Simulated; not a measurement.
# Pd2F4, PBE +U with spin-orbit coupling: a self-consistent calculation at fixed positions

Program: an electronic-structure code (development build), plane waves with its own PAW datasets. The cell is a known structure type with other elements put in, at an estimated volume. It was generated, and needn't be a real material.

## Input

Lengths are in Å, energies in eV and positions fractional. Keys for the starting density, mixing and convergence are left out.

```yaml
crystal:
  lattice:
    - [5.11975158, 0.0, 0.0]
    - [0.0, 5.11975158, 0.0]
    - [0.0, 0.0, 3.36547728]
  atoms:
    - { symbol: Pd, position: [0.0, 0.0, 0.0] }
    - { symbol: Pd, position: [0.5, 0.5, 0.5] }
    - { symbol: F, position: [0.304, 0.304, 0.0] }
    - { symbol: F, position: [0.696, 0.696, 0.0] }
    - { symbol: F, position: [0.804, 0.196, 0.5] }
    - { symbol: F, position: [0.196, 0.804, 0.5] }
kpoints:
  mp_grid: { grid: [4, 4, 5], shift: [0.0, 0.0, 0.0] }
magnetization:
  noncollinear: true
  spin_orbit: true
scf:
  occupations: { method: fermi_dirac }
hamiltonian:
  pseudopotentials: { kind: paw_fr }
  xc: pbe
  hubbard:
    projectors: all-electron-ortho-atomic
    sites: [{ species: Pd, l: d, u_eff: 3.63 }]
basis:
  ecutwfc: 420
```

## Result

- Free energy: -17175.5281 eV per cell, -2862.5880 eV per atom (its zero depends on the PAW datasets)
- Energy extrapolated to zero smearing: -17175.5181 eV per cell
- Valence electrons: 64
- k-points at the start of the run: 18
- Spin: spinor wavefunctions, with every site's spin moment under 0.01 μB

Electrons near each atom are the smooth valence density's integral over a sphere (radii in Å: Pd 1.40, F 0.96). The spheres may overlap, only waves up to 11 Å⁻¹ are summed, and the values aren't ionic charges.

| Atom | Electrons |
|---|---|
| Pd 1 | 16.88 |
| Pd 2 | 16.88 |
| F 3 | 6.65 |
| F 4 | 6.65 |
| F 5 | 6.65 |
| F 6 | 6.65 |

Eigenvalues of the Hubbard occupation matrices (spin and orbital together):

- Pd 1 4d: 0.32 0.32 0.96 0.96 0.99 0.99 0.99 0.99 0.99 0.99
- Pd 2 4d: 0.32 0.32 0.96 0.96 0.99 0.99 0.99 0.99 0.99 0.99

Long-wave Fourier components of the smooth valence density, as its integral over the cell times exp(-iG·r), in electrons:

| h k l | d, Å | Re | Im |
|---|---|---|---|
| 1 1 0 | 3.620 | 28.5 | 0.00 |
| 1 -1 0 | 3.620 | 28.5 | 0.00 |
| 0 1 1 | 2.812 | 14.9 | 0.00 |
| 0 1 -1 | 2.812 | 14.9 | 0.00 |
| 1 0 1 | 2.812 | 14.9 | 0.00 |
| 1 0 -1 | 2.812 | 14.9 | 0.00 |
| 0 2 0 | 2.560 | 4.79 | 0.00 |
| 2 0 0 | 2.560 | 4.79 | 0.00 |
| 1 1 1 | 2.465 | -17.0 | 0.00 |
| 1 1 -1 | 2.465 | -17.0 | 0.00 |
| 1 -1 1 | 2.465 | 17.0 | 0.00 |
| 1 -1 -1 | 2.465 | 17.0 | 0.00 |
| 1 2 0 | 2.290 | 10.7 | 0.00 |
| 1 -2 0 | 2.290 | -10.7 | 0.00 |

A later search on this cell and these settings reached a state 256 meV per atom lower, so the state above isn't the ground state.
